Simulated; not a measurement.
# CoAg5, PBE: a self-consistent calculation at fixed positions

Program: an electronic-structure code (development build), plane waves with its own PAW datasets. The cell is a known structure type with other elements put in, at an estimated volume. It was generated, and needn't be a real material.

## Input

Lengths are in Å, energies in eV and positions fractional. Keys for the starting density, mixing and convergence are left out.

```yaml
crystal:
  lattice:
    - [0.0, 3.701921, 3.701921]
    - [3.701921, 0.0, 3.701921]
    - [3.701921, 3.701921, 0.0]
  atoms:
    - { symbol: Co, position: [0.0, 0.0, 0.0] }
    - { symbol: Ag, position: [0.625, 0.625, 0.625] }
    - { symbol: Ag, position: [0.125, 0.625, 0.625] }
    - { symbol: Ag, position: [0.625, 0.625, 0.125] }
    - { symbol: Ag, position: [0.625, 0.125, 0.625] }
    - { symbol: Ag, position: [0.25, 0.25, 0.25] }
kpoints:
  mp_grid: { grid: [4, 4, 4], shift: [0.0, 0.0, 0.0] }
magnetization:
  spin_polarized: false
scf:
  occupations: { method: methfessel_paxton, width: 0.017 }
  lower_state_search: "off"
hamiltonian:
  pseudopotentials: { kind: paw }
  xc: pbe
basis:
  ecutwfc: 420
```

## Result

- Free energy: -43075.5040 eV per cell, -7179.2507 eV per atom (its zero depends on the PAW datasets)
- Energy extrapolated to zero smearing: -43075.5039 eV per cell
- Valence electrons: 112
- k-points at the start of the run: 8
- Spin: not polarised

Electrons near each atom are the smooth valence density's integral over a sphere (radii in Å: Co 1.39, Ag 1.40). The spheres may overlap, only waves up to 11 Å⁻¹ are summed, and the values aren't ionic charges.

| Atom | Electrons |
|---|---|
| Co 1 | 16.03 |
| Ag 2 | 18.32 |
| Ag 3 | 18.32 |
| Ag 4 | 18.32 |
| Ag 5 | 18.32 |
| Ag 6 | 17.95 |

Long-wave Fourier components of the smooth valence density, as its integral over the cell times exp(-iG·r), in electrons:

| h k l | d, Å | Re | Im |
|---|---|---|---|
| 0 0 1 | 4.275 | -7.19 | 6.34 |
| 0 1 0 | 4.275 | -7.19 | 6.34 |
| 1 0 0 | 4.275 | -7.19 | 6.34 |
| 1 1 1 | 4.275 | -7.19 | -6.34 |
| 0 1 1 | 3.702 | -0.57 | 0.00 |
| 1 0 1 | 3.702 | -0.57 | 0.00 |
| 1 1 0 | 3.702 | -0.57 | 0.00 |
| 0 1 -1 | 2.618 | 22.9 | 0.00 |
| 1 0 -1 | 2.618 | 22.9 | 0.00 |
| 1 1 2 | 2.618 | 22.9 | 0.00 |
| 1 2 1 | 2.618 | 22.9 | 0.00 |
| 1 -1 0 | 2.618 | 22.9 | 0.00 |
| 2 1 1 | 2.618 | 22.9 | 0.00 |
| 0 1 2 | 2.232 | 24.0 | 23.2 |

This state isn't known to be the ground state.
